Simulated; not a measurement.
# Pb2O2Eu6, r2SCAN: a self-consistent calculation at fixed positions

Program: an electronic-structure code (development build), plane waves with its own PAW datasets. The cell is a known structure type with other elements put in, at an estimated volume. It was generated, and needn't be a real material.

## Input

Lengths are in Å, energies in eV and positions fractional. Keys for the starting density, mixing and convergence are left out.

```yaml
crystal:
  lattice:
    - [5.310799, 0.0, 5.310799]
    - [0.0, 5.310799, 0.0]
    - [5.310799, 0.0, -5.310799]
  atoms:
    - { symbol: Pb, position: [0.0, 0.0, 0.0] }
    - { symbol: Pb, position: [0.5, 0.0, 0.5] }
    - { symbol: O, position: [0.0, 0.5, 0.5] }
    - { symbol: O, position: [0.5, 0.5, 0.0] }
    - { symbol: Eu, position: [0.25, 0.5, 0.75], spin: 7.0 }
    - { symbol: Eu, position: [0.75, 0.5, 0.25], spin: 7.0 }
    - { symbol: Eu, position: [0.0, 0.0, 0.5], spin: 7.0 }
    - { symbol: Eu, position: [0.5, 0.0, 0.0], spin: 7.0 }
    - { symbol: Eu, position: [0.25, 0.5, 0.25], spin: 7.0 }
    - { symbol: Eu, position: [0.75, 0.5, 0.75], spin: 7.0 }
kpoints:
  mp_grid: { grid: [3, 4, 3], shift: [0.0, 0.5, 0.0] }
magnetization:
  spin_polarized: true
scf:
  occupations: { method: fermi_dirac, width: 0.0102 }
hamiltonian:
  pseudopotentials: { kind: paw }
  xc: r2scan
basis:
  ecutwfc: 500
```

## Result

- Free energy: -77670.9983 eV per cell, -7767.0998 eV per atom (its zero depends on the PAW datasets)
- Energy extrapolated to zero smearing: -77670.9979 eV per cell
- Valence electrons: 142
- k-points at the start of the run: 18 (the crystal's symmetry wasn't imposed)
- Spin: collinear
- Total spin moment of the cell: about 42.0 μB

Electrons near each atom are the smooth valence density's integral over a sphere (radii in Å: Pb 1.40, O 0.95, Eu 1.40). The spheres may overlap, only waves up to 11 Å⁻¹ are summed, and the values aren't ionic charges. The spin moments are the program's own, from other spheres that don't overlap.

| Atom | Electrons | Spin moment, μB |
|---|---|---|
| Pb 1 | 12.08 | -0.21 |
| Pb 2 | 12.08 | -0.21 |
| O 3 | 5.60 | -0.10 |
| O 4 | 5.60 | -0.10 |
| Eu 5 | 14.79 | 6.79 |
| Eu 6 | 14.79 | 6.79 |
| Eu 7 | 14.79 | 6.79 |
| Eu 8 | 14.79 | 6.79 |
| Eu 9 | 14.79 | 6.79 |
| Eu 10 | 14.79 | 6.79 |

Long-wave Fourier components of the smooth valence density, as its integral over the cell times exp(-iG·r), in electrons:

| h k l | d, Å | Re | Im |
|---|---|---|---|
| 0 1 0 | 5.311 | -15.7 | 0.00 |
| 1 0 1 | 5.311 | -15.7 | 0.00 |
| 1 0 -1 | 5.311 | -15.7 | 0.00 |
| 0 0 2 | 3.755 | 5.73 | 0.00 |
| 1 1 1 | 3.755 | 5.73 | 0.00 |
| 1 1 -1 | 3.755 | 5.73 | 0.00 |
| 1 -1 1 | 3.755 | 5.73 | 0.00 |
| 1 -1 -1 | 3.755 | 5.73 | 0.00 |
| 2 0 0 | 3.755 | 5.73 | 0.00 |
| 0 1 2 | 3.066 | 65.6 | 0.00 |
| 0 1 -2 | 3.066 | 65.6 | 0.00 |
| 2 1 0 | 3.066 | 65.6 | 0.00 |
| 2 -1 0 | 3.066 | 65.6 | 0.00 |
| 0 2 0 | 2.655 | 73.8 | 0.00 |

This state isn't known to be the ground state.
